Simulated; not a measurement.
# PbOSr3, a composed functional: a self-consistent calculation at fixed positions

Program: an electronic-structure code (development build), plane waves with its own PAW datasets. The cell is a known structure type with other elements put in, at an estimated volume, with no exact symmetry. It was generated, and needn't be a real material.

## Input

Lengths are in Å, energies in eV and positions fractional. Keys for the starting density, mixing and convergence are left out.

```yaml
crystal:
  lattice:
    - [5.25109071, -0.02895625, -0.06029144]
    - [-0.02895625, 5.13996893, 0.0387514]
    - [-0.06029144, 0.0387514, 5.02270746]
  atoms:
    - { symbol: Pb, position: [0.016115, 0.975786, 0.006212] }
    - { symbol: O, position: [0.516776, 0.509899, 0.493978] }
    - { symbol: Sr, position: [0.98663, 0.485871, 0.490014] }
    - { symbol: Sr, position: [0.501645, 0.979898, 0.518533] }
    - { symbol: Sr, position: [0.485496, 0.503066, 0.98053] }
kpoints:
  mp_grid: { grid: [2, 2, 2], shift: [0, 0, 0] }
magnetization:
  spin_polarized: false
scf:
  occupations: { method: fermi_dirac }
hamiltonian:
  pseudopotentials: { kind: paw }
  xc:
    exchange: pbe
    correlation: pbe
    exx: { coeff: 0.278, omega: 0.117 }
basis:
  ecutwfc: 420
```

## Result

The hybrid ran on the mesh above. Its free energy and density were then corrected to a 4×4×4 mesh, by adding the change that a PBE run showed between the two meshes.

- Free energy: -23123.8535 eV per cell, -4624.7707 eV per atom (its zero depends on the PAW datasets)
- Valence electrons: 50
- k-points at the start of the run: 8
- Spin: not polarised

Electrons near each atom are the smooth valence density's integral over a sphere (radii in Å: Pb 1.40, O 0.95, Sr 1.40). The spheres may overlap, only waves up to 11 Å⁻¹ are summed, and the values aren't ionic charges.

| Atom | Electrons |
|---|---|
| Pb 1 | 12.19 |
| O 2 | 5.68 |
| Sr 3 | 8.05 |
| Sr 4 | 8.06 |
| Sr 5 | 8.07 |

Long-wave Fourier components of the smooth valence density, as the integral over the cell of the density times exp(-iG·r), in electrons:

| h k l | d, Å | Re | Im |
|---|---|---|---|
| 1 0 0 | 5.250 | -1.52 | -0.55 |
| 0 1 0 | 5.139 | -1.65 | 2.49 |
| 0 0 1 | 5.021 | -1.53 | 0.61 |
| 1 -1 0 | 3.693 | 8.36 | -1.11 |
| 1 0 -1 | 3.672 | 8.50 | -0.67 |
| 1 1 0 | 3.653 | 8.62 | -1.63 |
| 0 1 1 | 3.619 | 8.44 | 1.07 |
| 1 0 1 | 3.587 | 8.51 | -4.30 |
| 0 1 -1 | 3.565 | 8.44 | 0.78 |
| 1 -1 -1 | 3.014 | 16.6 | -1.69 |
| 1 1 -1 | 2.962 | 16.3 | 2.94 |
| 1 1 1 | 2.946 | 16.1 | 2.61 |
| 1 -1 1 | 2.937 | 15.6 | -1.91 |
| 2 0 0 | 2.625 | 21.9 | -0.88 |

This state isn't known to be the ground state.
